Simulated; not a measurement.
# P4Nb4Zr4, a composed functional: a self-consistent calculation at fixed positions

Program: an electronic-structure code (development build), plane waves with its own PAW datasets. The cell matches entry 1541205 of the Crystallography Open Database, at 0.990 times its volume per atom.

## Input

Lengths are in Å, energies in eV and positions fractional. Keys for the starting density, mixing and convergence are left out.

```yaml
crystal:
  lattice:
    - [6.86367183, 0.0, 0.0]
    - [0.0, 3.55897048, 0.0]
    - [0.0, 0.0, 8.30984622]
  atoms:
    - { symbol: P, position: [0.2622, 0.25, 0.6426] }
    - { symbol: P, position: [0.2378, 0.75, 0.1426] }
    - { symbol: P, position: [0.7622, 0.25, 0.8574] }
    - { symbol: P, position: [0.7378, 0.75, 0.3574] }
    - { symbol: Nb, position: [0.13994, 0.25, 0.93965] }
    - { symbol: Nb, position: [0.36006, 0.75, 0.43965] }
    - { symbol: Nb, position: [0.63994, 0.25, 0.56035] }
    - { symbol: Nb, position: [0.86006, 0.75, 0.06035] }
    - { symbol: Zr, position: [0.0332, 0.25, 0.33141] }
    - { symbol: Zr, position: [0.4668, 0.75, 0.83141] }
    - { symbol: Zr, position: [0.5332, 0.25, 0.16859] }
    - { symbol: Zr, position: [0.9668, 0.75, 0.66859] }
kpoints:
  mp_grid: { grid: [3, 5, 2], shift: [0.5, 0.0, 0.5] }
magnetization:
  spin_polarized: false
scf:
  occupations: { method: fermi_dirac }
  lower_state_search: "off"
hamiltonian:
  pseudopotentials: { kind: paw }
  xc:
    exchange: { pbe: { weight: 1.0, kappa: 1.271, mu: 0.2773 } }
    correlation: pbe
basis:
  ecutwfc: 420
```

## Result

- Free energy: -38383.3867 eV per cell, -3198.6156 eV per atom (its zero depends on the PAW datasets)
- Energy extrapolated to zero smearing: -38383.3009 eV per cell
- Valence electrons: 120
- k-points at the start of the run: 6
- Spin: not polarised

Electrons near each atom are the smooth valence density's integral over a sphere (radii in Å: P 1.39, Nb 1.40, Zr 1.40). The spheres may overlap, only waves up to 11 Å⁻¹ are summed, and the values aren't ionic charges.

| Atom | Electrons |
|---|---|
| P 1 | 5.02 |
| P 2 | 5.02 |
| P 3 | 5.02 |
| P 4 | 5.02 |
| Nb 5 | 11.59 |
| Nb 6 | 11.59 |
| Nb 7 | 11.59 |
| Nb 8 | 11.59 |
| Zr 9 | 10.15 |
| Zr 10 | 10.15 |
| Zr 11 | 10.15 |
| Zr 12 | 10.15 |

Long-wave Fourier components of the smooth valence density, as its integral over the cell times exp(-iG·r), in electrons:

| h k l | d, Å | Re | Im |
|---|---|---|---|
| 1 0 1 | 5.292 | 7.41 | 0.00 |
| 1 0 -1 | 5.292 | 7.41 | 0.00 |
| 0 0 2 | 4.155 | 7.10 | 0.00 |
| 1 0 2 | 3.554 | 12.7 | 0.00 |
| 1 0 -2 | 3.554 | -12.7 | 0.00 |
| 2 0 0 | 3.432 | 10.1 | 0.00 |
| 0 1 1 | 3.272 | -5.09 | 0.00 |
| 0 1 -1 | 3.272 | 5.09 | 0.00 |
| 2 0 1 | 3.172 | 0.62 | 0.00 |
| 2 0 -1 | 3.172 | -0.62 | 0.00 |
| 1 1 1 | 2.953 | -12.5 | 0.00 |
| 1 1 -1 | 2.953 | -12.5 | 0.00 |
| 1 -1 1 | 2.953 | 12.5 | 0.00 |
| 1 -1 -1 | 2.953 | 12.5 | 0.00 |

This state isn't known to be the ground state.
